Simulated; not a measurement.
# S2Mg, PBE: a self-consistent calculation at fixed positions

Program: an electronic-structure code (development build), plane waves with its own PAW datasets. The cell is a known structure type with other elements put in, at an estimated volume. It was generated, and needn't be a real material.

## Input

Lengths are in Å, energies in eV and positions fractional. Keys for the starting density, mixing and convergence are left out.

```yaml
crystal:
  lattice:
    - [1.70666, 2.95602, 0.0]
    - [-1.70666, 2.95602, 0.0]
    - [0.0, -1.970677, 5.567015]
  atoms:
    - { symbol: S, position: [0.273, 0.273, 0.819] }
    - { symbol: S, position: [0.727, 0.727, 0.181] }
    - { symbol: Mg, position: [0.0, 0.0, 0.0] }
kpoints:
  mp_grid: { grid: [6, 6, 3], shift: [0.5, 0.5, 0.0] }
magnetization:
  spin_polarized: false
scf:
  occupations: { method: fermi_dirac }
  lower_state_search: "off"
hamiltonian:
  pseudopotentials: { kind: paw }
  xc: pbe
basis:
  ecutwfc: 420
```

## Result

- Free energy: -3726.2679 eV per cell, -1242.0893 eV per atom (its zero depends on the PAW datasets)
- Energy extrapolated to zero smearing: -3726.2117 eV per cell
- Valence electrons: 22
- k-points at the start of the run: 33
- Spin: not polarised

Electrons near each atom are the smooth valence density's integral over a sphere (radii in Å: S 1.32, Mg 1.40). The spheres may overlap, only waves up to 11 Å⁻¹ are summed, and the values aren't ionic charges.

| Atom | Electrons |
|---|---|
| S 1 | 5.41 |
| S 2 | 5.41 |
| Mg 3 | 10.43 |

Long-wave Fourier components of the smooth valence density, as its integral over the cell times exp(-iG·r), in electrons:

| h k l | d, Å | Re | Im |
|---|---|---|---|
| 0 0 1 | 5.567 | 12.7 | 0.00 |
| 1 0 0 | 2.911 | 6.31 | 0.00 |
| 1 1 -1 | 2.911 | 6.30 | 0.00 |
| 0 1 0 | 2.911 | 6.31 | 0.00 |
| 1 0 -1 | 2.787 | 2.57 | 0.00 |
| 1 1 0 | 2.787 | 2.58 | 0.00 |
| 0 1 -1 | 2.787 | 2.57 | 0.00 |
| 0 0 2 | 2.784 | 3.97 | 0.00 |
| 1 0 1 | 2.413 | 9.11 | 0.00 |
| 0 1 1 | 2.413 | 9.11 | 0.00 |
| 1 1 -2 | 2.413 | 9.10 | 0.00 |
| 1 0 -2 | 2.214 | 4.33 | 0.00 |
| 0 1 -2 | 2.214 | 4.33 | 0.00 |
| 1 1 1 | 2.214 | 4.34 | 0.00 |

This state isn't known to be the ground state.
